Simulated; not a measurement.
# Pt2La2Sb4, PBE: a self-consistent calculation at fixed positions

Program: an electronic-structure code (development build), plane waves with its own PAW datasets. The cell is a known structure type with other elements put in, then strained and with its atoms displaced. It was generated, and needn't be a real material.

## Input

Lengths are in Å, energies in eV and positions fractional. Keys for the starting density, mixing and convergence are left out.

```yaml
crystal:
  lattice:
    - [4.209526, 0.053988, -0.03224]
    - [0.053988, 4.367797, -0.002336]
    - [-0.079782, -0.00578, 10.738118]
  atoms:
    - { symbol: Pt, position: [0.774601, 0.236156, 0.974746] }
    - { symbol: Pt, position: [0.24547, 0.708491, 0.988163] }
    - { symbol: La, position: [0.288886, 0.315456, 0.738397] }
    - { symbol: La, position: [0.860522, 0.740068, 0.233397] }
    - { symbol: Sb, position: [0.288909, 0.228725, 0.310883] }
    - { symbol: Sb, position: [0.8063, 0.744417, 0.663741] }
    - { symbol: Sb, position: [0.872789, 0.277007, 0.48169] }
    - { symbol: Sb, position: [0.239836, 0.68625, 0.496546] }
kpoints:
  mp_grid: { grid: [4, 4, 2], shift: [0.5, 0.5, 0.5] }
magnetization:
  spin_polarized: false
scf:
  occupations: { method: fermi_dirac }
  lower_state_search: "off"
hamiltonian:
  pseudopotentials: { kind: paw }
  xc: pbe
basis:
  ecutwfc: 420
```

## Result

- Free energy: -63480.3771 eV per cell, -7935.0471 eV per atom (its zero depends on the PAW datasets)
- Energy extrapolated to zero smearing: -63480.2835 eV per cell
- Valence electrons: 118
- k-points at the start of the run: 16
- Spin: not polarised

Electrons near each atom are the smooth valence density's integral over a sphere (radii in Å: Pt 1.40, La 1.40, Sb 1.40). The spheres may overlap, only waves up to 11 Å⁻¹ are summed, and the values aren't ionic charges.

| Atom | Electrons |
|---|---|
| Pt 1 | 16.65 |
| Pt 2 | 16.67 |
| La 3 | 8.36 |
| La 4 | 8.31 |
| Sb 5 | 13.49 |
| Sb 6 | 13.48 |
| Sb 7 | 13.62 |
| Sb 8 | 13.63 |

Long-wave Fourier components of the smooth valence density, as its integral over the cell times exp(-iG·r), in electrons:

| h k l | d, Å | Re | Im |
|---|---|---|---|
| 0 0 1 | 10.737 | -6.41 | 1.09 |
| 0 0 2 | 5.369 | 24.1 | 5.31 |
| 0 1 0 | 4.367 | -10.7 | -0.57 |
| 1 0 0 | 4.208 | 14.7 | -4.97 |
| 0 1 -1 | 4.046 | 11.4 | 3.32 |
| 0 1 1 | 4.044 | -4.20 | -3.72 |
| 1 0 -1 | 3.938 | 2.56 | 2.40 |
| 1 0 1 | 3.898 | -14.9 | 2.33 |
| 0 0 3 | 3.579 | 22.8 | 9.06 |
| 0 1 -2 | 3.389 | -25.5 | 0.86 |
| 0 1 2 | 3.386 | 13.4 | 2.73 |
| 1 0 -2 | 3.337 | -3.93 | 2.88 |
| 1 0 2 | 3.288 | 18.7 | -2.75 |
| 1 1 0 | 3.069 | 10.8 | 8.03 |

This state isn't known to be the ground state.
